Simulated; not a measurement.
# Se2YbNa, a composed functional: a self-consistent calculation at fixed positions

Program: an electronic-structure code (development build), plane waves with its own PAW datasets. The cell is a known structure type with other elements put in, at an estimated volume. It was generated, and needn't be a real material.

## Input

Lengths are in Å, energies in eV and positions fractional. Keys for the starting density, mixing and convergence are left out.

```yaml
crystal:
  lattice:
    - [4.011161, 0.0, 0.0]
    - [-2.00558, 3.473768, 0.0]
    - [-2.00558, 1.157923, 6.839152]
  atoms:
    - { symbol: Se, position: [0.26, 0.74, 0.78] }
    - { symbol: Se, position: [0.74, 0.26, 0.22] }
    - { symbol: Yb, position: [0.0, 0.0, 0.0] }
    - { symbol: Na, position: [0.5, 0.5, 0.5] }
kpoints:
  mp_grid: { grid: [5, 5, 3], shift: [0.5, 0.5, 0.5] }
magnetization:
  spin_polarized: false
scf:
  occupations: { method: cold, width: 0.0449 }
  lower_state_search: standard
hamiltonian:
  pseudopotentials: { kind: paw }
  xc: { exchange: r2scan, correlation: pbe }
basis:
  ecutwfc: 500
```

## Result

- Free energy: -26254.5716 eV per cell, -6563.6429 eV per atom (its zero depends on the PAW datasets)
- Energy extrapolated to zero smearing: -26254.5715 eV per cell
- Valence electrons: 65
- k-points at the start of the run: 24
- Spin: not polarised

Electrons near each atom are the smooth valence density's integral over a sphere (radii in Å: Se 1.40, Yb 1.40, Na 1.40). The spheres may overlap, only waves up to 11 Å⁻¹ are summed, and the values aren't ionic charges.

| Atom | Electrons |
|---|---|
| Se 1 | 15.19 |
| Se 2 | 15.19 |
| Yb 3 | 22.04 |
| Na 4 | 8.22 |

Long-wave Fourier components of the smooth valence density, as its integral over the cell times exp(-iG·r), in electrons:

| h k l | d, Å | Re | Im |
|---|---|---|---|
| 0 0 1 | 6.839 | 19.1 | 0.00 |
| 0 1 0 | 3.425 | 9.08 | 0.00 |
| 1 0 0 | 3.425 | 9.08 | 0.00 |
| 1 -1 -1 | 3.425 | 9.08 | 0.00 |
| 0 0 2 | 3.420 | 2.49 | 0.00 |
| 1 0 -1 | 3.290 | 1.09 | 0.00 |
| 0 1 1 | 3.290 | 1.09 | 0.00 |
| 1 -1 0 | 3.290 | 1.07 | 0.00 |
| 0 1 -1 | 2.876 | 43.1 | 0.00 |
| 1 0 1 | 2.876 | 43.1 | 0.00 |
| 1 -1 -2 | 2.876 | 43.1 | 0.00 |
| 1 0 -2 | 2.651 | 2.61 | 0.00 |
| 0 1 2 | 2.651 | 2.61 | 0.00 |
| 1 -1 1 | 2.651 | 2.61 | 0.00 |

This state isn't known to be the ground state.
